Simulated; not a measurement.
# O8V4, PBE: a self-consistent calculation at fixed positions

Program: an electronic-structure code (development build), plane waves with its own PAW datasets. The cell is strained, with displaced atoms. It was generated, and needn't be a real material.

## Input

Lengths are in Å, energies in eV and positions fractional. Keys for the starting density, mixing and convergence are left out.

```yaml
crystal:
  lattice:
    - [4.70535218, 2.91756187, 0.03325557]
    - [4.73668453, -2.96694444, -0.01752922]
    - [0.01682139, -0.04006545, -4.57534646]
  atoms:
    - { symbol: O, position: [0.14317673, 0.10440667, 0.23053176] }
    - { symbol: O, position: [0.88870229, 0.8981988, 0.77488462] }
    - { symbol: V, position: [0.25666941, 0.72820845, 0.97621624] }
    - { symbol: V, position: [0.75503528, 0.25673082, 0.0027207] }
    - { symbol: V, position: [0.25532328, 0.24201225, 0.48869155] }
    - { symbol: V, position: [0.76698979, 0.76496654, 0.5101384] }
    - { symbol: O, position: [0.39521578, 0.87797516, 0.67610873] }
    - { symbol: O, position: [0.13054016, 0.60745316, 0.29770105] }
    - { symbol: O, position: [0.64051667, 0.08344941, 0.32868833] }
    - { symbol: O, position: [0.91405291, 0.3662143, 0.70098488] }
    - { symbol: O, position: [0.59677804, 0.6246186, 0.20737837] }
    - { symbol: O, position: [0.38019949, 0.39973229, 0.79048931] }
kpoints:
  mp_grid: { grid: [4, 4, 4], shift: [0.0, 0.5, 0.0] }
magnetization:
  spin_polarized: false
scf:
  occupations: { method: gaussian, width: 0.0285 }
  lower_state_search: "off"
hamiltonian:
  pseudopotentials: { kind: paw }
  xc: pbe
basis:
  ecutwfc: 420
```

## Result

- Free energy: -16195.0316 eV per cell, -1349.5860 eV per atom (its zero depends on the PAW datasets)
- Energy extrapolated to zero smearing: -16195.0296 eV per cell
- Valence electrons: 100
- k-points at the start of the run: 32
- Spin: not polarised

Electrons near each atom are the smooth valence density's integral over a sphere (radii in Å: O 0.95, V 1.40). The spheres may overlap, only waves up to 11 Å⁻¹ are summed, and the values aren't ionic charges.

| Atom | Electrons |
|---|---|
| O 1 | 5.72 |
| O 2 | 5.76 |
| V 3 | 13.03 |
| V 4 | 12.52 |
| V 5 | 13.56 |
| V 6 | 13.51 |
| O 7 | 5.67 |
| O 8 | 5.68 |
| O 9 | 5.73 |
| O 10 | 5.67 |
| O 11 | 5.62 |
| O 12 | 5.71 |

Long-wave Fourier components of the smooth valence density, as its integral over the cell times exp(-iG·r), in electrons:

| h k l | d, Å | Re | Im |
|---|---|---|---|
| 0 1 0 | 5.017 | 0.76 | 0.85 |
| 1 0 0 | 4.970 | 0.34 | -1.72 |
| 1 1 0 | 4.721 | 0.35 | 1.98 |
| 0 0 1 | 4.575 | -3.93 | 1.32 |
| 0 1 1 | 3.407 | -6.34 | -0.63 |
| 1 0 -1 | 3.389 | -0.33 | -1.23 |
| 0 1 -1 | 3.354 | -3.97 | 0.57 |
| 1 0 1 | 3.343 | -1.31 | 1.11 |
| 1 1 1 | 3.288 | 34.6 | 0.40 |
| 1 1 -1 | 3.282 | 37.0 | -3.26 |
| 1 -1 0 | 2.942 | 0.40 | 5.13 |
| 1 2 0 | 2.787 | -6.59 | 0.71 |
| 2 1 0 | 2.763 | -2.74 | 1.40 |
| 0 2 0 | 2.509 | -22.2 | -0.31 |

This state isn't known to be the ground state.
